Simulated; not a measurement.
# Tl6Sc2, r2SCAN: a self-consistent calculation at fixed positions

Program: an electronic-structure code (development build), plane waves with its own PAW datasets. The cell is a known structure type with other elements put in, then strained and with its atoms displaced. It was generated, and needn't be a real material.

## Input

Lengths are in Å, energies in eV and positions fractional. Keys for the starting density, mixing and convergence are left out.

```yaml
crystal:
  lattice:
    - [6.95974, -0.169069, 0.386068]
    - [-3.626288, 5.712425, 0.028735]
    - [0.288657, 0.191465, 5.050311]
  atoms:
    - { symbol: Tl, position: [0.887671, 0.727208, 0.229212] }
    - { symbol: Tl, position: [0.150227, 0.843148, 0.749826] }
    - { symbol: Tl, position: [0.337065, 0.150867, 0.231076] }
    - { symbol: Tl, position: [0.133326, 0.304028, 0.761174] }
    - { symbol: Tl, position: [0.85203, 0.177491, 0.248832] }
    - { symbol: Tl, position: [0.610254, 0.7764, 0.713026] }
    - { symbol: Sc, position: [0.291879, 0.649583, 0.206784] }
    - { symbol: Sc, position: [0.665403, 0.317251, 0.728483] }
kpoints:
  mp_grid: { grid: [3, 3, 4], shift: [0.0, 0.0, 0.0] }
magnetization:
  spin_polarized: false
scf:
  occupations: { method: fermi_dirac, width: 0.0367 }
  lower_state_search: "off"
hamiltonian:
  pseudopotentials: { kind: paw }
  xc: r2scan
basis:
  ecutwfc: 500
```

## Result

- Free energy: -73031.8771 eV per cell, -9128.9846 eV per atom (its zero depends on the PAW datasets)
- Energy extrapolated to zero smearing: -73031.8676 eV per cell
- Valence electrons: 100
- k-points at the start of the run: 19
- Spin: not polarised

Electrons near each atom are the smooth valence density's integral over a sphere (radii in Å: Tl 1.40, Sc 1.40). The spheres may overlap, only waves up to 11 Å⁻¹ are summed, and the values aren't ionic charges.

| Atom | Electrons |
|---|---|
| Tl 1 | 11.45 |
| Tl 2 | 11.46 |
| Tl 3 | 11.42 |
| Tl 4 | 11.41 |
| Tl 5 | 11.44 |
| Tl 6 | 11.38 |
| Sc 7 | 9.39 |
| Sc 8 | 9.32 |

Long-wave Fourier components of the smooth valence density, as its integral over the cell times exp(-iG·r), in electrons:

| h k l | d, Å | Re | Im |
|---|---|---|---|
| 1 -1 0 | 6.044 | 0.82 | -1.08 |
| 1 0 0 | 5.744 | 7.21 | -4.33 |
| 0 1 0 | 5.609 | 4.41 | 0.71 |
| 0 0 1 | 5.014 | 2.12 | 0.09 |
| 1 0 1 | 4.064 | 2.26 | -9.78 |
| 1 -1 1 | 3.971 | -3.12 | 0.98 |
| 0 1 1 | 3.899 | -2.00 | -2.83 |
| 1 -1 -1 | 3.756 | 2.17 | -2.15 |
| 0 1 -1 | 3.595 | 0.23 | 3.14 |
| 1 0 -1 | 3.544 | 2.21 | 0.10 |
| 2 -1 0 | 3.459 | -2.27 | -0.63 |
| 1 -2 0 | 3.371 | -1.85 | -9.28 |
| 1 1 0 | 3.214 | 1.80 | -1.30 |
| 2 -2 0 | 3.022 | -27.8 | -0.71 |

This state isn't known to be the ground state.
